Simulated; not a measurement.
# Hg6Si2O7, r2SCAN: a self-consistent calculation at fixed positions

Program: an electronic-structure code (development build), plane waves with its own PAW datasets. The cell is strained, with displaced atoms. It was generated, and needn't be a real material.

## Input

Lengths are in Å, energies in eV and positions fractional. Keys for the starting density, mixing and convergence are left out.

```yaml
crystal:
  lattice:
    - [5.964169, 3.920471, 0.019687]
    - [5.999081, -3.973921, 0.009189]
    - [2.243694, -0.017695, -5.686527]
  atoms:
    - { symbol: Hg, position: [0.110818, 0.122558, 0.95262] }
    - { symbol: Hg, position: [0.883239, 0.88108, 0.054865] }
    - { symbol: Hg, position: [0.367426, 0.85501, 0.414912] }
    - { symbol: Hg, position: [0.112567, 0.663032, 0.583989] }
    - { symbol: Hg, position: [0.6484, 0.118934, 0.573204] }
    - { symbol: Hg, position: [0.869457, 0.35418, 0.420404] }
    - { symbol: Si, position: [0.649647, 0.655718, 0.894014] }
    - { symbol: Si, position: [0.34785, 0.349821, 0.105378] }
    - { symbol: O, position: [0.29828, 0.300541, 0.889556] }
    - { symbol: O, position: [0.697049, 0.699108, 0.093936] }
    - { symbol: O, position: [0.47111, 0.140215, 0.269489] }
    - { symbol: O, position: [0.861754, 0.534398, 0.727413] }
    - { symbol: O, position: [0.515842, 0.857598, 0.721858] }
    - { symbol: O, position: [0.133089, 0.473333, 0.271177] }
    - { symbol: O, position: [0.506283, 0.48889, 0.987846] }
kpoints:
  mp_grid: { grid: [3, 3, 3], shift: [0.0, 0.0, 0.0] }
magnetization:
  spin_polarized: false
scf:
  occupations: { method: tetrahedron }
  lower_state_search: "off"
hamiltonian:
  pseudopotentials: { kind: paw }
  xc: r2scan
basis:
  ecutwfc: 500
```

## Result

- Free energy: -88227.1129 eV per cell, -5881.8075 eV per atom (its zero depends on the PAW datasets)
- Valence electrons: 170
- k-points at the start of the run: 14
- Spin: not polarised

Electrons near each atom are the smooth valence density's integral over a sphere (radii in Å: Hg 1.40, Si 1.40, O 0.95). The spheres may overlap, only waves up to 11 Å⁻¹ are summed, and the values aren't ionic charges.

| Atom | Electrons |
|---|---|
| Hg 1 | 18.56 |
| Hg 2 | 18.53 |
| Hg 3 | 18.55 |
| Hg 4 | 18.58 |
| Hg 5 | 18.53 |
| Hg 6 | 18.54 |
| Si 7 | 7.33 |
| Si 8 | 7.03 |
| O 9 | 5.81 |
| O 10 | 5.91 |
| O 11 | 5.79 |
| O 12 | 5.80 |
| O 13 | 5.77 |
| O 14 | 5.78 |
| O 15 | 5.91 |

Long-wave Fourier components of the smooth valence density, as the integral over the cell of the density times exp(-iG·r), in electrons:

| h k l | d, Å | Re | Im |
|---|---|---|---|
| 0 1 0 | 6.463 | 13.1 | 2.69 |
| 1 0 0 | 6.419 | 13.5 | 2.84 |
| 0 0 1 | 5.692 | -12.1 | -0.63 |
| 1 1 0 | 5.569 | -8.04 | -0.05 |
| 1 1 1 | 4.994 | -14.6 | -0.90 |
| 0 1 1 | 4.812 | 8.34 | -3.04 |
| 1 0 1 | 4.781 | 11.6 | -0.80 |
| 1 -1 0 | 3.947 | -20.8 | 0.82 |
| 0 1 -1 | 3.880 | 9.56 | -1.90 |
| 1 0 -1 | 3.877 | 10.2 | -2.68 |
| 1 2 1 | 3.444 | -5.05 | -5.46 |
| 2 1 1 | 3.419 | -4.97 | -1.46 |
| 1 1 -1 | 3.408 | 2.27 | -0.23 |
| 1 2 0 | 3.369 | -4.02 | 3.28 |

This state isn't known to be the ground state.
